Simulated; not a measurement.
# Ge2Cl10, a composed functional: a self-consistent calculation at fixed positions

Program: an electronic-structure code (development build), plane waves with its own PAW datasets. The cell is a known structure type with other elements put in, at an estimated volume. It was generated, and needn't be a real material.

## Input

Lengths are in Å, energies in eV and positions fractional. Keys for the starting density, mixing and convergence are left out.

```yaml
crystal:
  lattice:
    - [6.990342, 0.0, 0.0]
    - [0.0, 7.525221, 0.0]
    - [0.0, 0.0, 6.16902]
  atoms:
    - { symbol: Ge, position: [0.75, 0.25, 0.17415] }
    - { symbol: Ge, position: [0.25, 0.75, 0.82585] }
    - { symbol: Cl, position: [0.75, 0.95977, 0.17354] }
    - { symbol: Cl, position: [0.75, 0.54023, 0.17354] }
    - { symbol: Cl, position: [0.25, 0.04023, 0.82646] }
    - { symbol: Cl, position: [0.25, 0.45977, 0.82646] }
    - { symbol: Cl, position: [0.49257, 0.25, 0.3487] }
    - { symbol: Cl, position: [0.00743, 0.25, 0.3487] }
    - { symbol: Cl, position: [0.99257, 0.75, 0.6513] }
    - { symbol: Cl, position: [0.50743, 0.75, 0.6513] }
    - { symbol: Cl, position: [0.75, 0.25, 0.83623] }
    - { symbol: Cl, position: [0.25, 0.75, 0.16377] }
kpoints:
  mp_grid: { grid: [3, 3, 3], shift: [0.5, 0.0, 0.0] }
magnetization:
  spin_polarized: false
scf:
  occupations: { method: fermi_dirac, width: 0.0215 }
  lower_state_search: "off"
hamiltonian:
  pseudopotentials: { kind: paw }
  xc: { exchange: r2scan, correlation: pbesol }
basis:
  ecutwfc: 500
```

## Result

- Free energy: -19488.7350 eV per cell, -1624.0613 eV per atom (its zero depends on the PAW datasets)
- Energy extrapolated to zero smearing: -19488.7149 eV per cell
- Valence electrons: 98
- k-points at the start of the run: 8
- Spin: not polarised

Electrons near each atom are the smooth valence density's integral over a sphere (radii in Å: Ge 1.40, Cl 1.28). The spheres may overlap, only waves up to 11 Å⁻¹ are summed, and the values aren't ionic charges.

| Atom | Electrons |
|---|---|
| Ge 1 | 13.91 |
| Ge 2 | 13.91 |
| Cl 3 | 6.21 |
| Cl 4 | 6.21 |
| Cl 5 | 6.21 |
| Cl 6 | 6.21 |
| Cl 7 | 6.28 |
| Cl 8 | 6.28 |
| Cl 9 | 6.28 |
| Cl 10 | 6.28 |
| Cl 11 | 6.28 |
| Cl 12 | 6.28 |

Long-wave Fourier components of the smooth valence density, as its integral over the cell times exp(-iG·r), in electrons:

| h k l | d, Å | Re | Im |
|---|---|---|---|
| 0 0 1 | 6.169 | 14.7 | 0.00 |
| 1 1 0 | 5.122 | 28.1 | 0.00 |
| 1 -1 0 | 5.122 | -28.1 | 0.00 |
| 0 1 1 | 4.771 | -24.0 | 0.00 |
| 0 1 -1 | 4.771 | 24.0 | 0.00 |
| 1 0 1 | 4.625 | 29.0 | 0.00 |
| 1 0 -1 | 4.625 | -29.0 | 0.00 |
| 1 1 1 | 3.941 | 13.0 | 0.00 |
| 1 1 -1 | 3.941 | 13.0 | 0.00 |
| 1 -1 1 | 3.941 | -13.0 | 0.00 |
| 1 -1 -1 | 3.941 | -13.0 | 0.00 |
| 0 2 0 | 3.763 | -32.0 | 0.00 |
| 2 0 0 | 3.495 | -28.6 | 0.00 |
| 0 2 1 | 3.212 | 1.88 | 0.00 |

This state isn't known to be the ground state.
